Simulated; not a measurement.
# DyC, a composed functional: a self-consistent calculation at fixed positions

Program: an electronic-structure code (development build), plane waves with its own PAW datasets. The cell is a known structure type with other elements put in, then strained and with its atoms displaced. It was generated, and needn't be a real material.

## Input

Lengths are in Å, energies in eV and positions fractional. Keys for the starting density, mixing and convergence are left out.

```yaml
crystal:
  lattice:
    - [-0.027966, 2.835008, 2.829179]
    - [2.843843, -0.043538, 2.844751]
    - [2.824696, 2.831433, -0.024391]
  atoms:
    - { symbol: Dy, position: [0.074433, 0.080603, 0.915244] }
    - { symbol: C, position: [0.51603, 0.513858, 0.453534] }
kpoints:
  mp_grid: { grid: [6, 5, 6], shift: [0.5, 0.0, 0.5] }
magnetization:
  spin_polarized: false
scf:
  occupations: { method: fermi_dirac }
  lower_state_search: "off"
hamiltonian:
  pseudopotentials: { kind: paw }
  xc: { exchange: rpbe, correlation: lyp }
basis:
  ecutwfc: 420
```

## Result

- Free energy: -10855.5685 eV per cell, -5427.7843 eV per atom (its zero depends on the PAW datasets)
- Energy extrapolated to zero smearing: -10855.2275 eV per cell
- Valence electrons: 24
- k-points at the start of the run: 90
- Spin: not polarised

Electrons near each atom are the smooth valence density's integral over a sphere (radii in Å: Dy 1.40, C 1.06). The spheres may overlap, only waves up to 11 Å⁻¹ are summed, and the values aren't ionic charges.

| Atom | Electrons |
|---|---|
| Dy 1 | 17.73 |
| C 2 | 3.35 |

Long-wave Fourier components of the smooth valence density, as its integral over the cell times exp(-iG·r), in electrons:

| h k l | d, Å | Re | Im |
|---|---|---|---|
| 0 1 0 | 3.322 | 9.15 | -6.35 |
| 1 0 0 | 3.298 | 9.37 | -5.82 |
| 0 0 1 | 3.292 | 9.03 | 6.08 |
| 1 1 1 | 3.255 | 9.45 | -6.01 |
| 1 0 1 | 2.854 | 14.4 | 1.22 |
| 1 1 0 | 2.849 | 9.07 | -10.5 |
| 0 1 1 | 2.848 | 14.4 | 0.78 |
| 1 -1 0 | 2.033 | 9.96 | 0.33 |
| 0 1 -1 | 2.031 | 5.51 | -8.01 |
| 1 0 -1 | 2.018 | 5.74 | -7.79 |
| 1 2 1 | 2.011 | 6.19 | -7.06 |
| 2 1 1 | 2.002 | 6.42 | -6.84 |
| 1 1 2 | 2.000 | 9.64 | 1.21 |
| 1 -1 1 | 1.735 | 5.35 | 3.70 |

This state isn't known to be the ground state.
